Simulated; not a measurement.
# SnTl2As2S6, r2SCAN: a self-consistent calculation at fixed positions

Program: an electronic-structure code (development build), plane waves with its own PAW datasets. The cell is a slab in vacuum. It was generated, and needn't be a real material.

## Input

Lengths are in Å, energies in eV and positions fractional. Keys for the starting density, mixing and convergence are left out.

```yaml
crystal:
  lattice:
    - [6.65904, 0.0, 0.0]
    - [-3.523333, -5.872475, 0.0]
    - [0.0, 0.0, 15.50478]
  atoms:
    - { symbol: Sn, position: [0.98154, 0.981412, 0.144773] }
    - { symbol: Tl, position: [0.620955, 0.284762, 0.322616] }
    - { symbol: Tl, position: [0.261721, 0.599013, 0.430068] }
    - { symbol: As, position: [0.638367, 0.304774, 0.111754] }
    - { symbol: As, position: [0.30502, 0.643756, 0.178389] }
    - { symbol: S, position: [0.325867, 0.198981, 0.033702] }
    - { symbol: S, position: [0.8685, 0.658026, 0.03618] }
    - { symbol: S, position: [0.790219, 0.123331, 0.031705] }
    - { symbol: S, position: [0.62517, 0.751647, 0.246672] }
    - { symbol: S, position: [0.088521, 0.295136, 0.250775] }
    - { symbol: S, position: [0.167689, 0.832683, 0.255322] }
kpoints:
  mp_grid: { grid: [3, 3, 1], shift: [0.0, 0.0, 0.0] }
magnetization:
  spin_polarized: false
scf:
  occupations: { method: cold, width: 0.1195 }
  lower_state_search: "off"
hamiltonian:
  pseudopotentials: { kind: paw }
  xc: r2scan
basis:
  ecutwfc: 500
```

## Result

- Free energy: -44121.3557 eV per cell, -4011.0323 eV per atom (its zero depends on the PAW datasets)
- Energy extrapolated to zero smearing: -44121.3557 eV per cell
- Valence electrons: 106
- k-points at the start of the run: 5
- Spin: not polarised

Electrons near each atom are the smooth valence density's integral over a sphere (radii in Å: Sn 1.40, Tl 1.40, As 1.40, S 1.32). The spheres may overlap, only waves up to 11 Å⁻¹ are summed, and the values aren't ionic charges.

| Atom | Electrons |
|---|---|
| Sn 1 | 12.17 |
| Tl 2 | 11.11 |
| Tl 3 | 11.08 |
| As 4 | 14.10 |
| As 5 | 14.15 |
| S 6 | 5.31 |
| S 7 | 5.19 |
| S 8 | 5.21 |
| S 9 | 5.43 |
| S 10 | 5.33 |
| S 11 | 5.33 |

Long-wave Fourier components of the smooth valence density, as its integral over the cell times exp(-iG·r), in electrons:

| h k l | d, Å | Re | Im |
|---|---|---|---|
| 0 0 1 | 15.505 | 26.4 | -71.3 |
| 0 0 2 | 7.752 | -10.6 | -24.9 |
| 1 -1 0 | 5.874 | -8.55 | -0.30 |
| 0 1 0 | 5.872 | -8.52 | -4.39 |
| 1 0 0 | 5.710 | -4.52 | -3.56 |
| 1 -1 1 | 5.493 | 9.74 | -5.52 |
| 1 -1 -1 | 5.493 | 7.16 | -17.1 |
| 0 1 1 | 5.492 | 10.2 | -3.50 |
| 0 1 -1 | 5.492 | 11.5 | -13.9 |
| 1 0 1 | 5.358 | 0.72 | 17.0 |
| 1 0 -1 | 5.358 | 8.43 | 9.06 |
| 0 0 3 | 5.168 | -10.1 | -14.8 |
| 1 -1 2 | 4.682 | -3.51 | -12.6 |
| 1 -1 -2 | 4.682 | 3.31 | 3.65 |

This state isn't known to be the ground state.
